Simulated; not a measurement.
# Mn2P2Li2, PBE: a self-consistent calculation at fixed positions

Program: an electronic-structure code (development build), plane waves with its own PAW datasets. The cell matches entry 1534138 of the Crystallography Open Database, at 0.978 times its volume per atom.

## Input

Lengths are in Å, energies in eV and positions fractional. Keys for the starting density, mixing and convergence are left out.

```yaml
crystal:
  lattice:
    - [4.102295, 0.0, 0.0]
    - [0.0, 4.102295, 0.0]
    - [0.0, 0.0, 5.912744]
  atoms:
    - { symbol: Mn, position: [0.0, 0.0, 0.0] }
    - { symbol: Mn, position: [0.5, 0.5, 0.0] }
    - { symbol: P, position: [0.0, 0.5, 0.7638] }
    - { symbol: P, position: [0.5, 0.0, 0.2362] }
    - { symbol: Li, position: [0.0, 0.0, 0.5] }
    - { symbol: Li, position: [0.5, 0.5, 0.5] }
kpoints:
  mp_grid: { grid: [5, 5, 3], shift: [0.5, 0.5, 0.5] }
magnetization:
  spin_polarized: false
scf:
  occupations: { method: fermi_dirac }
  lower_state_search: "off"
hamiltonian:
  pseudopotentials: { kind: paw }
  xc: pbe
basis:
  ecutwfc: 420
```

## Result

- Free energy: -9719.8146 eV per cell, -1619.9691 eV per atom (its zero depends on the PAW datasets)
- Energy extrapolated to zero smearing: -9719.6740 eV per cell
- Valence electrons: 46
- k-points at the start of the run: 12
- Spin: not polarised

Electrons near each atom are the smooth valence density's integral over a sphere (radii in Å: Mn 1.40, P 1.39, Li 1.40). The spheres may overlap, only waves up to 11 Å⁻¹ are summed, and the values aren't ionic charges.

| Atom | Electrons |
|---|---|
| Mn 1 | 14.37 |
| Mn 2 | 14.37 |
| P 3 | 4.60 |
| P 4 | 4.60 |
| Li 5 | 2.78 |
| Li 6 | 2.78 |

Long-wave Fourier components of the smooth valence density, as its integral over the cell times exp(-iG·r), in electrons:

| h k l | d, Å | Re | Im |
|---|---|---|---|
| 0 0 1 | 5.913 | 22.6 | 0.00 |
| 0 1 1 | 3.370 | 0.00 | -4.43 |
| 0 1 -1 | 3.370 | 0.00 | 4.43 |
| 1 0 1 | 3.370 | 0.00 | 4.43 |
| 1 0 -1 | 3.370 | 0.00 | -4.43 |
| 0 0 2 | 2.956 | 20.7 | 0.00 |
| 1 1 0 | 2.901 | 20.6 | 0.00 |
| 1 -1 0 | 2.901 | 20.6 | 0.00 |
| 1 1 1 | 2.604 | 15.2 | 0.00 |
| 1 1 -1 | 2.604 | 15.2 | 0.00 |
| 1 -1 1 | 2.604 | 15.2 | 0.00 |
| 1 -1 -1 | 2.604 | 15.2 | 0.00 |
| 0 1 2 | 2.398 | 0.00 | -0.30 |
| 0 1 -2 | 2.398 | 0.00 | 0.30 |

This state isn't known to be the ground state.
